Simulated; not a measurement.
# TlHgN3O6, a composed functional: a self-consistent calculation at fixed positions

Program: an electronic-structure code (development build), plane waves with its own PAW datasets. The cell is strained, with displaced atoms. It was generated, and needn't be a real material.

## Input

Lengths are in Å, energies in eV and positions fractional. Keys for the starting density, mixing and convergence are left out.

```yaml
crystal:
  lattice:
    - [5.444046, 0.05512, -0.033795]
    - [0.05512, 5.317333, -0.022847]
    - [-0.033795, -0.022847, 5.395502]
  atoms:
    - { symbol: Tl, position: [0.991313, 0.997199, 0.999433] }
    - { symbol: Hg, position: [0.498421, 0.497557, 0.505098] }
    - { symbol: "N", position: [0.005177, 0.501222, 0.507436] }
    - { symbol: "N", position: [0.503078, 0.002881, 0.500424] }
    - { symbol: "N", position: [0.503794, 0.499075, 0.997047] }
    - { symbol: O, position: [0.0047, 0.235881, 0.501984] }
    - { symbol: O, position: [0.00205, 0.761642, 0.49426] }
    - { symbol: O, position: [0.499868, 0.996292, 0.242404] }
    - { symbol: O, position: [0.508428, 0.995353, 0.760199] }
    - { symbol: O, position: [0.243522, 0.508115, 0.988298] }
    - { symbol: O, position: [0.76421, 0.490025, 0.002648] }
kpoints:
  mp_grid: { grid: [4, 4, 4], shift: [0.0, 0.0, 0.0] }
magnetization:
  spin_polarized: false
scf:
  occupations: { method: tetrahedron }
  lower_state_search: "off"
hamiltonian:
  pseudopotentials: { kind: paw }
  xc:
    exchange: { pbe: { weight: 1.0, kappa: 0.846, mu: 0.1267 } }
    correlation: lda
basis:
  ecutwfc: 420
```

## Result

- Free energy: -29668.3949 eV per cell, -2697.1268 eV per atom (its zero depends on the PAW datasets)
- Valence electrons: 84
- k-points at the start of the run: 36
- Spin: not polarised

Electrons near each atom are the smooth valence density's integral over a sphere (radii in Å: Tl 1.40, Hg 1.40, N 1.02, O 0.95). The spheres may overlap, only waves up to 11 Å⁻¹ are summed, and the values aren't ionic charges.

| Atom | Electrons |
|---|---|
| Tl 1 | 11.11 |
| Hg 2 | 18.50 |
| N 3 | 5.08 |
| N 4 | 5.09 |
| N 5 | 5.00 |
| O 6 | 5.54 |
| O 7 | 5.57 |
| O 8 | 5.56 |
| O 9 | 5.55 |
| O 10 | 5.53 |
| O 11 | 5.54 |

Long-wave Fourier components of the smooth valence density, as its integral over the cell times exp(-iG·r), in electrons:

| h k l | d, Å | Re | Im |
|---|---|---|---|
| 1 0 0 | 5.443 | -10.3 | 0.47 |
| 0 0 1 | 5.395 | -10.3 | 1.06 |
| 0 1 0 | 5.316 | -10.0 | 0.06 |
| 1 0 -1 | 3.856 | 9.83 | 1.39 |
| 1 1 0 | 3.843 | 10.5 | 1.20 |
| 1 0 1 | 3.808 | 10.1 | 0.56 |
| 0 1 -1 | 3.803 | 9.39 | 1.37 |
| 0 1 1 | 3.771 | 9.72 | -0.61 |
| 1 -1 0 | 3.765 | 9.46 | 0.73 |
| 1 1 -1 | 3.152 | 3.04 | -0.43 |
| 1 1 1 | 3.108 | 2.15 | 0.15 |
| 1 -1 -1 | 3.091 | 2.29 | -0.03 |
| 1 -1 1 | 3.084 | 0.53 | 0.53 |
| 2 0 0 | 2.721 | 34.0 | 0.11 |

This state isn't known to be the ground state.
